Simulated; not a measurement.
# O2Hg2Ge2Se8, LDA: a self-consistent calculation at fixed positions

Program: an electronic-structure code (development build), plane waves with its own PAW datasets. The cell is a known structure type with other elements put in, at an estimated volume. It was generated, and needn't be a real material.

## Input

Lengths are in Å, energies in eV and positions fractional. Keys for the starting density, mixing and convergence are left out.

```yaml
crystal:
  lattice:
    - [-10.509978, 0.0, 0.0]
    - [0.0, -5.151337, 3.121104]
    - [0.0, 5.151337, 3.121104]
  atoms:
    - { symbol: O, position: [0.0, 0.99968, 0.99968] }
    - { symbol: O, position: [0.5, 0.99968, 0.99968] }
    - { symbol: Hg, position: [0.75, 0.60214, 0.26426] }
    - { symbol: Hg, position: [0.25, 0.26426, 0.60214] }
    - { symbol: Ge, position: [0.75, 0.26324, 0.69656] }
    - { symbol: Ge, position: [0.25, 0.69656, 0.26324] }
    - { symbol: Se, position: [0.41699, 0.92513, 0.46627] }
    - { symbol: Se, position: [0.58301, 0.46627, 0.92513] }
    - { symbol: Se, position: [0.08301, 0.92513, 0.46627] }
    - { symbol: Se, position: [0.91699, 0.46627, 0.92513] }
    - { symbol: Se, position: [0.75, 0.89248, 0.69392] }
    - { symbol: Se, position: [0.25, 0.69392, 0.89248] }
    - { symbol: Se, position: [0.75, 0.18434, 0.30746] }
    - { symbol: Se, position: [0.25, 0.30746, 0.18434] }
kpoints:
  mp_grid: { grid: [2, 4, 4], shift: [0.0, 0.5, 0.5] }
magnetization:
  spin_polarized: false
scf:
  occupations: { method: gaussian, width: 0.0252 }
  lower_state_search: "off"
hamiltonian:
  pseudopotentials: { kind: paw }
  xc: lda
basis:
  ecutwfc: 420
```

## Result

- Free energy: -79638.4064 eV per cell, -5688.4576 eV per atom (its zero depends on the PAW datasets)
- Energy extrapolated to zero smearing: -79638.4038 eV per cell
- Valence electrons: 208
- k-points at the start of the run: 12
- Spin: not polarised

Electrons near each atom are the smooth valence density's integral over a sphere (radii in Å: O 0.95, Hg 1.40, Ge 1.40, Se 1.40). The spheres may overlap, only waves up to 11 Å⁻¹ are summed, and the values aren't ionic charges.

| Atom | Electrons |
|---|---|
| O 1 | 5.14 |
| O 2 | 5.14 |
| Hg 3 | 18.82 |
| Hg 4 | 18.82 |
| Ge 5 | 13.81 |
| Ge 6 | 13.81 |
| Se 7 | 14.99 |
| Se 8 | 14.99 |
| Se 9 | 14.99 |
| Se 10 | 14.99 |
| Se 11 | 15.10 |
| Se 12 | 15.10 |
| Se 13 | 15.04 |
| Se 14 | 15.04 |

Long-wave Fourier components of the smooth valence density, as its integral over the cell times exp(-iG·r), in electrons:

| h k l | d, Å | Re | Im |
|---|---|---|---|
| 0 0 1 | 5.339 | -4.62 | -4.64 |
| 0 1 0 | 5.339 | -4.62 | -4.64 |
| 2 0 0 | 5.255 | -74.0 | 0.00 |
| 0 1 -1 | 5.151 | -53.1 | 0.00 |
| 1 0 1 | 4.760 | -9.57 | 8.44 |
| 1 0 -1 | 4.760 | 9.57 | 8.44 |
| 1 1 0 | 4.760 | 9.57 | -8.44 |
| 1 -1 0 | 4.760 | -9.57 | -8.44 |
| 1 1 -1 | 4.626 | 17.7 | 0.00 |
| 1 -1 1 | 4.626 | -17.7 | 0.00 |
| 2 0 1 | 3.745 | 20.3 | 12.9 |
| 2 0 -1 | 3.745 | 20.3 | -12.9 |
| 2 1 0 | 3.745 | 20.3 | 12.9 |
| 2 -1 0 | 3.745 | 20.3 | -12.9 |

This state isn't known to be the ground state.
